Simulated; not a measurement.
# DyScTe2, r2SCAN: a self-consistent calculation at fixed positions

Program: an electronic-structure code (development build), plane waves with its own PAW datasets. The cell is a known structure type with other elements put in, at an estimated volume. It was generated, and needn't be a real material.

## Input

Lengths are in Å, energies in eV and positions fractional. Keys for the starting density, mixing and convergence are left out.

```yaml
crystal:
  lattice:
    - [4.302512, 0.0, 0.0]
    - [-2.151256, 3.726086, 0.0]
    - [-2.151256, 1.242029, 7.655256]
  atoms:
    - { symbol: Dy, position: [0.0, 0.0, 0.0] }
    - { symbol: Sc, position: [0.5, 0.5, 0.5] }
    - { symbol: Te, position: [0.2401, 0.7599, 0.7203] }
    - { symbol: Te, position: [0.7599, 0.2401, 0.2797] }
kpoints:
  mp_grid: { grid: [5, 5, 3], shift: [0.5, 0.5, 0.0] }
magnetization:
  spin_polarized: false
scf:
  occupations: { method: fermi_dirac }
  lower_state_search: standard
hamiltonian:
  pseudopotentials: { kind: paw }
  xc: r2scan
basis:
  ecutwfc: 500
```

## Result

- Free energy: -26749.7032 eV per cell, -6687.4258 eV per atom (its zero depends on the PAW datasets)
- Energy extrapolated to zero smearing: -26749.5010 eV per cell
- Valence electrons: 63
- k-points at the start of the run: 24
- Spin: not polarised

Electrons near each atom are the smooth valence density's integral over a sphere (radii in Å: Dy 1.40, Sc 1.40, Te 1.40). The spheres may overlap, only waves up to 11 Å⁻¹ are summed, and the values aren't ionic charges.

| Atom | Electrons |
|---|---|
| Dy 1 | 17.79 |
| Sc 2 | 9.37 |
| Te 3 | 14.25 |
| Te 4 | 14.25 |

Long-wave Fourier components of the smooth valence density, as its integral over the cell times exp(-iG·r), in electrons:

| h k l | d, Å | Re | Im |
|---|---|---|---|
| 0 0 1 | 7.655 | 2.99 | 0.00 |
| 0 0 2 | 3.828 | 0.96 | 0.00 |
| 1 0 0 | 3.678 | 8.41 | 0.00 |
| 0 1 0 | 3.678 | 8.41 | 0.00 |
| 1 -1 -1 | 3.678 | 8.41 | 0.00 |
| 0 1 1 | 3.544 | -0.20 | 0.00 |
| 1 0 -1 | 3.544 | -0.20 | 0.00 |
| 1 -1 0 | 3.544 | -0.21 | 0.00 |
| 0 1 -1 | 3.126 | 38.4 | 0.00 |
| 1 0 1 | 3.126 | 38.4 | 0.00 |
| 1 -1 -2 | 3.126 | 38.4 | 0.00 |
| 0 1 2 | 2.894 | 11.9 | 0.00 |
| 1 0 -2 | 2.894 | 11.9 | 0.00 |
| 1 -1 1 | 2.894 | 11.9 | 0.00 |

This state isn't known to be the ground state.
